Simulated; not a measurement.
# Ce4N2Cl6, PBE: a self-consistent calculation at fixed positions

Program: an electronic-structure code (development build), plane waves with its own PAW datasets. The cell is a slab in vacuum. It was generated, and needn't be a real material.

## Input

Lengths are in Å, energies in eV and positions fractional. Keys for the starting density, mixing and convergence are left out.

```yaml
crystal:
  lattice:
    - [6.110854, 0.0, 0.0]
    - [-2.970182, -7.606491, 0.0]
    - [0.0, 0.0, 17.009962]
  atoms:
    - { symbol: Ce, position: [0.002333, 0.003731, 0.185622] }
    - { symbol: Ce, position: [0.751444, 0.56376, 0.208538] }
    - { symbol: Ce, position: [0.420132, 0.871798, 0.289875] }
    - { symbol: Ce, position: [0.351913, 0.691856, 0.105843] }
    - { symbol: "N", position: [0.151852, 0.794036, 0.190355] }
    - { symbol: "N", position: [0.636307, 0.774924, 0.191846] }
    - { symbol: Cl, position: [0.224883, 0.990782, 0.020097] }
    - { symbol: Cl, position: [0.729915, 0.980774, 0.020909] }
    - { symbol: Cl, position: [0.226233, 0.401201, 0.194554] }
    - { symbol: Cl, position: [0.591309, 0.183076, 0.20729] }
    - { symbol: Cl, position: [0.785419, 0.538593, 0.067099] }
    - { symbol: Cl, position: [0.039039, 0.04358, 0.332536] }
kpoints:
  mp_grid: { grid: [3, 3, 1], shift: [0.0, 0.0, 0.0] }
magnetization:
  spin_polarized: false
scf:
  occupations: { method: fermi_dirac }
  lower_state_search: "off"
hamiltonian:
  pseudopotentials: { kind: paw }
  xc: pbe
basis:
  ecutwfc: 420
```

## Result

- Free energy: -33566.4891 eV per cell, -2797.2074 eV per atom (its zero depends on the PAW datasets)
- Energy extrapolated to zero smearing: -33565.9108 eV per cell
- Valence electrons: 100
- k-points at the start of the run: 5
- Spin: not polarised

Electrons near each atom are the smooth valence density's integral over a sphere (radii in Å: Ce 1.40, N 1.02, Cl 1.28). The spheres may overlap, only waves up to 11 Å⁻¹ are summed, and the values aren't ionic charges.

| Atom | Electrons |
|---|---|
| Ce 1 | 9.46 |
| Ce 2 | 9.62 |
| Ce 3 | 9.45 |
| Ce 4 | 9.48 |
| N 5 | 4.94 |
| N 6 | 5.02 |
| Cl 7 | 6.13 |
| Cl 8 | 6.14 |
| Cl 9 | 6.27 |
| Cl 10 | 6.24 |
| Cl 11 | 6.28 |
| Cl 12 | 6.27 |

Long-wave Fourier components of the smooth valence density, as its integral over the cell times exp(-iG·r), in electrons:

| h k l | d, Å | Re | Im |
|---|---|---|---|
| 0 0 1 | 17.010 | 38.3 | -72.8 |
| 0 0 2 | 8.505 | -26.9 | -34.4 |
| 0 1 0 | 7.606 | 16.7 | 21.0 |
| 0 1 1 | 6.944 | 16.0 | 1.63 |
| 0 1 -1 | 6.944 | -14.0 | 18.9 |
| 1 0 0 | 5.692 | -1.19 | -1.03 |
| 0 0 3 | 5.670 | -11.3 | 9.27 |
| 0 1 2 | 5.670 | 10.5 | 6.74 |
| 0 1 -2 | 5.670 | -10.7 | -13.7 |
| 1 -1 0 | 5.648 | 3.60 | -1.91 |
| 1 0 1 | 5.398 | -2.96 | 3.73 |
| 1 0 -1 | 5.398 | 0.08 | 1.26 |
| 1 -1 1 | 5.361 | -1.20 | -4.92 |
| 1 -1 -1 | 5.361 | 1.00 | 1.80 |

This state isn't known to be the ground state.
